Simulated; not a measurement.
# Pt2InLa, PBE: a self-consistent calculation at fixed positions

Program: an electronic-structure code (development build), plane waves with its own PAW datasets. The cell is a known structure type with other elements put in, then strained and with its atoms displaced. It was generated, and needn't be a real material.

## Input

Lengths are in Å, energies in eV and positions fractional. Keys for the starting density, mixing and convergence are left out.

```yaml
crystal:
  lattice:
    - [0.050909, 3.423925, 3.584889]
    - [3.452287, 0.0788, 3.556997]
    - [3.608112, 3.551858, -0.077025]
  atoms:
    - { symbol: Pt, position: [0.280776, 0.20499, 0.244325] }
    - { symbol: Pt, position: [0.674941, 0.782375, 0.77137] }
    - { symbol: In, position: [0.011827, 0.945224, 0.011678] }
    - { symbol: La, position: [0.497133, 0.501968, 0.494963] }
kpoints:
  mp_grid: { grid: [5, 5, 4], shift: [0.0, 0.5, 0.0] }
magnetization:
  spin_polarized: false
scf:
  occupations: { method: fermi_dirac }
  lower_state_search: "off"
hamiltonian:
  pseudopotentials: { kind: paw }
  xc: pbe
basis:
  ecutwfc: 420
```

## Result

- Free energy: -36896.9310 eV per cell, -9224.2327 eV per atom (its zero depends on the PAW datasets)
- Energy extrapolated to zero smearing: -36896.9025 eV per cell
- Valence electrons: 60
- k-points at the start of the run: 51
- Spin: not polarised

Electrons near each atom are the smooth valence density's integral over a sphere (radii in Å: Pt 1.40, In 1.40, La 1.40). The spheres may overlap, only waves up to 11 Å⁻¹ are summed, and the values aren't ionic charges.

| Atom | Electrons |
|---|---|
| Pt 1 | 16.95 |
| Pt 2 | 16.97 |
| In 3 | 11.47 |
| La 4 | 8.35 |

Long-wave Fourier components of the smooth valence density, as its integral over the cell times exp(-iG·r), in electrons:

| h k l | d, Å | Re | Im |
|---|---|---|---|
| 0 0 1 | 4.203 | 5.55 | -1.02 |
| 1 1 1 | 4.086 | 3.22 | 1.62 |
| 1 0 0 | 3.999 | -5.46 | -2.02 |
| 0 1 0 | 3.959 | 9.22 | 3.44 |
| 1 1 0 | 3.608 | -11.1 | -2.15 |
| 0 1 1 | 3.499 | -10.1 | 2.62 |
| 1 0 1 | 3.444 | -10.3 | -3.13 |
| 1 0 -1 | 2.549 | 25.7 | 3.10 |
| 1 1 2 | 2.530 | 27.2 | 2.42 |
| 0 1 -1 | 2.507 | 26.1 | 4.01 |
| 1 2 1 | 2.476 | 24.8 | 6.15 |
| 2 1 1 | 2.476 | 24.9 | 5.34 |
| 1 -1 0 | 2.385 | 21.9 | -0.94 |
| 1 1 -1 | 2.198 | 0.62 | 1.29 |

This state isn't known to be the ground state.
